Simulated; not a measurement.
# CaRhO2, PBE0: a self-consistent calculation at fixed positions

Program: an electronic-structure code (development build), plane waves with its own PAW datasets. The cell is a known structure type with other elements put in, at an estimated volume. It was generated, and needn't be a real material.

## Input

Lengths are in Å, energies in eV and positions fractional. Keys for the starting density, mixing and convergence are left out.

```yaml
crystal:
  lattice:
    - [3.965753, 0.0, 0.0]
    - [0.0, 3.965753, 0.0]
    - [0.0, 0.0, 3.418958]
  atoms:
    - { symbol: Ca, position: [0.5, 0.5, 0.5] }
    - { symbol: Rh, position: [0.0, 0.0, 0.0], spin: 1.0 }
    - { symbol: O, position: [0.5, 0.0, 0.0] }
    - { symbol: O, position: [0.0, 0.5, 0.0] }
kpoints:
  mp_grid: { grid: [5, 5, 5], shift: [0, 0, 0] }
magnetization:
  spin_polarized: true
scf:
  occupations: { method: fermi_dirac }
hamiltonian:
  pseudopotentials: { kind: paw }
  xc: pbe0
basis:
  ecutwfc: 420
```

## Result

- Free energy: -9358.2769 eV per cell, -2339.5692 eV per atom (its zero depends on the PAW datasets)
- Energy extrapolated to zero smearing: -9358.2728 eV per cell
- Valence electrons: 39
- k-points at the start of the run: 18
- Spin: collinear
- Total spin moment of the cell: about 1.0 μB

Electrons near each atom are the smooth valence density's integral over a sphere (radii in Å: Ca 1.40, Rh 1.40, O 0.95). The spheres may overlap, only waves up to 11 Å⁻¹ are summed, and the values aren't ionic charges. The spin moments are the program's own, from other spheres that don't overlap.

| Atom | Electrons | Spin moment, μB |
|---|---|---|
| Ca 1 | 8.37 | -0.01 |
| Rh 2 | 16.64 | 0.61 |
| O 3 | 5.73 | 0.15 |
| O 4 | 5.73 | 0.15 |

Long-wave Fourier components of the smooth valence density, as its integral over the cell times exp(-iG·r), in electrons:

| h k l | d, Å | Re | Im |
|---|---|---|---|
| 0 1 0 | 3.966 | 6.01 | 0.00 |
| 1 0 0 | 3.966 | 6.01 | 0.00 |
| 0 0 1 | 3.419 | 15.1 | 0.00 |
| 1 1 0 | 2.804 | 6.81 | 0.00 |
| 1 -1 0 | 2.804 | 6.81 | 0.00 |
| 0 1 1 | 2.590 | 14.0 | 0.00 |
| 0 1 -1 | 2.590 | 14.0 | 0.00 |
| 1 0 1 | 2.590 | 14.0 | 0.00 |
| 1 0 -1 | 2.590 | 14.0 | 0.00 |
| 1 1 1 | 2.168 | -3.22 | 0.00 |
| 1 1 -1 | 2.168 | -3.22 | 0.00 |
| 1 -1 1 | 2.168 | -3.22 | 0.00 |
| 1 -1 -1 | 2.168 | -3.22 | 0.00 |
| 0 2 0 | 1.983 | 16.2 | 0.00 |

This state isn't known to be the ground state.
